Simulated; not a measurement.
# Si8As8Ta8, a composed functional: a self-consistent calculation at fixed positions

Program: an electronic-structure code (development build), plane waves with its own PAW datasets. The cell is disordered. It was generated, and needn't be a real material.

## Input

Lengths are in Å, energies in eV and positions fractional. Keys for the starting density, mixing and convergence are left out.

```yaml
crystal:
  lattice:
    - [8.195374, -1.339278, 0.366122]
    - [-0.57182, 7.822358, 0.606584]
    - [-0.808117, 0.53802, 6.509402]
  atoms:
    - { symbol: Si, position: [0.510872, 0.657742, 0.701175] }
    - { symbol: Si, position: [0.346598, 0.542408, 0.433831] }
    - { symbol: Si, position: [0.047759, 0.779261, 0.966931] }
    - { symbol: Si, position: [0.140428, 0.047428, 0.768308] }
    - { symbol: Si, position: [0.342271, 0.339429, 0.794215] }
    - { symbol: Si, position: [0.036711, 0.201631, 0.302788] }
    - { symbol: Si, position: [0.273037, 0.227466, 0.495819] }
    - { symbol: Si, position: [0.865279, 0.609151, 0.75863] }
    - { symbol: As, position: [0.404708, 0.728546, 0.079534] }
    - { symbol: As, position: [0.528708, 0.203433, 0.418217] }
    - { symbol: As, position: [0.589331, 0.946471, 0.320405] }
    - { symbol: As, position: [0.500907, 0.452054, 0.071646] }
    - { symbol: As, position: [0.241752, 0.593361, 0.805206] }
    - { symbol: As, position: [0.364892, 0.950188, 0.618629] }
    - { symbol: As, position: [0.164196, 0.484609, 0.146656] }
    - { symbol: As, position: [0.933023, 0.301541, 0.856089] }
    - { symbol: Ta, position: [0.984127, 0.856439, 0.335753] }
    - { symbol: Ta, position: [0.026535, 0.491007, 0.496841] }
    - { symbol: Ta, position: [0.67048, 0.573443, 0.418659] }
    - { symbol: Ta, position: [0.781242, 0.335358, 0.179608] }
    - { symbol: Ta, position: [0.278861, 0.109402, 0.137289] }
    - { symbol: Ta, position: [0.590837, 0.172543, 0.828603] }
    - { symbol: Ta, position: [0.727471, 0.779207, 0.990679] }
    - { symbol: Ta, position: [0.834441, 0.04684, 0.607393] }
kpoints:
  mp_grid: { grid: [3, 3, 3], shift: [0.5, 0.5, 0.0] }
magnetization:
  spin_polarized: false
scf:
  occupations: { method: fermi_dirac }
  lower_state_search: "off"
hamiltonian:
  pseudopotentials: { kind: paw }
  xc: { exchange: r2scan, correlation: pbe }
basis:
  ecutwfc: 500
```

## Result

- Free energy: -123545.7871 eV per cell, -5147.7411 eV per atom (its zero depends on the PAW datasets)
- Energy extrapolated to zero smearing: -123545.5692 eV per cell
- Valence electrons: 256
- k-points at the start of the run: 14
- Spin: not polarised

Electrons near each atom are the smooth valence density's integral over a sphere (radii in Å: Si 1.40, As 1.40, Ta 1.40). The spheres may overlap, only waves up to 11 Å⁻¹ are summed, and the values aren't ionic charges.

| Atom | Electrons |
|---|---|
| Si 1 | 3.77 |
| Si 2 | 3.92 |
| Si 3 | 3.58 |
| Si 4 | 3.78 |
| Si 5 | 4.05 |
| Si 6 | 3.99 |
| Si 7 | 4.29 |
| Si 8 | 3.56 |
| As 9 | 14.43 |
| As 10 | 14.74 |
| As 11 | 14.17 |
| As 12 | 14.54 |
| As 13 | 14.70 |
| As 14 | 14.32 |
| As 15 | 14.63 |
| As 16 | 14.32 |
| Ta 17 | 11.02 |
| Ta 18 | 11.22 |
| Ta 19 | 11.16 |
| Ta 20 | 11.19 |
| Ta 21 | 11.12 |
| Ta 22 | 11.02 |
| Ta 23 | 11.11 |
| Ta 24 | 11.06 |

Long-wave Fourier components of the smooth valence density, as its integral over the cell times exp(-iG·r), in electrons:

| h k l | d, Å | Re | Im |
|---|---|---|---|
| 1 0 0 | 8.080 | -24.3 | -1.79 |
| 0 1 0 | 7.572 | -11.8 | -8.69 |
| 0 0 1 | 6.480 | 7.51 | -17.3 |
| 1 -1 0 | 6.243 | -25.6 | 15.7 |
| 0 1 1 | 5.335 | -24.0 | 9.72 |
| 1 0 -1 | 5.196 | -10.2 | -24.2 |
| 1 1 0 | 5.008 | -4.72 | 8.78 |
| 1 0 1 | 4.925 | 1.96 | 0.87 |
| 1 -1 -1 | 4.924 | 20.4 | 36.0 |
| 0 1 -1 | 4.594 | -30.0 | -0.55 |
| 1 -1 1 | 4.163 | -0.84 | 4.98 |
| 1 1 1 | 4.095 | 18.7 | 1.51 |
| 2 0 0 | 4.040 | 9.53 | 2.24 |
| 2 -1 0 | 3.937 | 5.75 | 26.8 |

This state isn't known to be the ground state.
